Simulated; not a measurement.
# WSr2O6Co, PBE: a self-consistent calculation at fixed positions

Program: an electronic-structure code (development build), plane waves with its own PAW datasets. The cell is strained, with displaced atoms. It was generated, and needn't be a real material.

## Input

Lengths are in Å, energies in eV and positions fractional. Keys for the starting density, mixing and convergence are left out.

```yaml
crystal:
  lattice:
    - [0.185105, 3.658503, 3.680946]
    - [4.02093, -0.053751, 3.919802]
    - [3.997588, 3.874017, -0.030409]
  atoms:
    - { symbol: W, position: [0.961437, 0.993725, 0.044871] }
    - { symbol: Sr, position: [0.282398, 0.229237, 0.274863] }
    - { symbol: Sr, position: [0.786647, 0.757309, 0.734812] }
    - { symbol: O, position: [0.709622, 0.216189, 0.297991] }
    - { symbol: O, position: [0.279115, 0.742092, 0.228625] }
    - { symbol: O, position: [0.277428, 0.717304, 0.724249] }
    - { symbol: O, position: [0.772743, 0.271111, 0.735856] }
    - { symbol: O, position: [0.194801, 0.293422, 0.787404] }
    - { symbol: O, position: [0.750701, 0.748327, 0.270329] }
    - { symbol: Co, position: [0.483374, 0.505069, 0.489948] }
kpoints:
  mp_grid: { grid: [4, 4, 4], shift: [0.0, 0.5, 0.0] }
magnetization:
  spin_polarized: false
scf:
  occupations: { method: fermi_dirac, width: 0.0108 }
  lower_state_search: "off"
hamiltonian:
  pseudopotentials: { kind: paw }
  xc: pbe
basis:
  ecutwfc: 420
```

## Result

- Free energy: -26008.3217 eV per cell, -2600.8322 eV per atom (its zero depends on the PAW datasets)
- Energy extrapolated to zero smearing: -26008.3201 eV per cell
- Valence electrons: 87
- k-points at the start of the run: 32
- Spin: not polarised

Electrons near each atom are the smooth valence density's integral over a sphere (radii in Å: W 1.40, Sr 1.40, O 0.95, Co 1.39). The spheres may overlap, only waves up to 11 Å⁻¹ are summed, and the values aren't ionic charges.

| Atom | Electrons |
|---|---|
| W 1 | 13.70 |
| Sr 2 | 8.23 |
| Sr 3 | 8.20 |
| O 4 | 5.86 |
| O 5 | 5.83 |
| O 6 | 5.74 |
| O 7 | 5.73 |
| O 8 | 5.74 |
| O 9 | 5.89 |
| Co 10 | 18.26 |

Long-wave Fourier components of the smooth valence density, as its integral over the cell times exp(-iG·r), in electrons:

| h k l | d, Å | Re | Im |
|---|---|---|---|
| 0 1 0 | 4.554 | -5.76 | 1.11 |
| 0 0 1 | 4.519 | -8.23 | -3.35 |
| 1 1 1 | 4.463 | -3.47 | -2.13 |
| 1 0 0 | 4.188 | -5.32 | 0.90 |
| 0 1 1 | 3.909 | 20.4 | -5.72 |
| 1 1 0 | 3.804 | 20.1 | 5.56 |
| 1 0 1 | 3.783 | 21.1 | 4.97 |
| 1 2 1 | 2.806 | 19.3 | -1.97 |
| 0 1 -1 | 2.785 | 17.5 | 4.73 |
| 1 1 2 | 2.782 | 17.6 | -5.24 |
| 1 -1 0 | 2.660 | 16.7 | 5.58 |
| 1 0 -1 | 2.653 | 17.7 | -3.69 |
| 2 1 1 | 2.590 | 15.9 | 4.67 |
| 1 2 2 | 2.396 | -4.18 | -1.92 |

This state isn't known to be the ground state.
